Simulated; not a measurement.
# NaCoZr2F11, r2SCAN: a self-consistent calculation at fixed positions

Program: an electronic-structure code (development build), plane waves with its own PAW datasets. The cell is strained, with displaced atoms. It was generated, and needn't be a real material.

## Input

Lengths are in Å, energies in eV and positions fractional. Keys for the starting density, mixing and convergence are left out.

```yaml
crystal:
  lattice:
    - [4.378687, 3.41389, -0.025866]
    - [4.365456, -3.396044, -0.083121]
    - [3.390677, -0.052452, -7.018315]
  atoms:
    - { symbol: Na, position: [0.983793, 0.018839, 0.006477] }
    - { symbol: Co, position: [0.987565, 0.992309, 0.504975] }
    - { symbol: Zr, position: [0.492779, 0.493166, 0.768053] }
    - { symbol: Zr, position: [0.532559, 0.477538, 0.224235] }
    - { symbol: F, position: [0.496858, 0.491861, 0.494069] }
    - { symbol: F, position: [0.301157, 0.658232, 0.018818] }
    - { symbol: F, position: [0.661108, 0.342785, 0.031274] }
    - { symbol: F, position: [0.23928, 0.239588, 0.333903] }
    - { symbol: F, position: [0.749298, 0.751504, 0.66108] }
    - { symbol: F, position: [0.244567, 0.258522, 0.896765] }
    - { symbol: F, position: [0.750754, 0.70537, 0.111778] }
    - { symbol: F, position: [0.22394, 0.75361, 0.716542] }
    - { symbol: F, position: [0.209543, 0.746888, 0.32048] }
    - { symbol: F, position: [0.743783, 0.194755, 0.31521] }
    - { symbol: F, position: [0.782649, 0.23993, 0.681377] }
kpoints:
  mp_grid: { grid: [4, 4, 3], shift: [0.5, 0.0, 0.0] }
magnetization:
  spin_polarized: false
scf:
  occupations: { method: gaussian, width: 0.0498 }
  lower_state_search: "off"
hamiltonian:
  pseudopotentials: { kind: paw }
  xc: r2scan
basis:
  ecutwfc: 500
```

## Result

- Free energy: -23932.9213 eV per cell, -1595.5281 eV per atom (its zero depends on the PAW datasets)
- Energy extrapolated to zero smearing: -23932.9153 eV per cell
- Valence electrons: 127
- k-points at the start of the run: 24
- Spin: not polarised

Electrons near each atom are the smooth valence density's integral over a sphere (radii in Å: Na 1.40, Co 1.39, Zr 1.40, F 0.96). The spheres may overlap, only waves up to 11 Å⁻¹ are summed, and the values aren't ionic charges.

| Atom | Electrons |
|---|---|
| Na 1 | 8.57 |
| Co 2 | 16.29 |
| Zr 3 | 10.72 |
| Zr 4 | 11.82 |
| F 5 | 6.81 |
| F 6 | 6.78 |
| F 7 | 6.94 |
| F 8 | 6.76 |
| F 9 | 6.79 |
| F 10 | 6.82 |
| F 11 | 6.90 |
| F 12 | 6.82 |
| F 13 | 6.74 |
| F 14 | 6.89 |
| F 15 | 6.79 |

Long-wave Fourier components of the smooth valence density, as its integral over the cell times exp(-iG·r), in electrons:

| h k l | d, Å | Re | Im |
|---|---|---|---|
| 0 0 1 | 6.975 | -4.45 | -2.26 |
| 1 0 0 | 5.165 | -2.31 | 2.46 |
| 0 1 0 | 5.109 | -7.51 | -1.86 |
| 0 1 1 | 4.891 | -17.3 | -0.29 |
| 1 0 1 | 4.856 | -9.39 | -0.56 |
| 1 1 1 | 4.337 | -9.87 | -4.24 |
| 1 1 0 | 3.913 | 53.3 | 5.27 |
| 1 0 -1 | 3.684 | -8.42 | -3.92 |
| 0 1 -1 | 3.629 | -7.24 | -1.48 |
| 1 1 2 | 3.489 | 6.56 | -3.01 |
| 0 0 2 | 3.487 | 4.50 | -3.51 |
| 1 -1 0 | 3.405 | 32.8 | -1.38 |
| 0 1 2 | 3.402 | 36.3 | 2.55 |
| 1 0 2 | 3.363 | 44.2 | 1.24 |

This state isn't known to be the ground state.
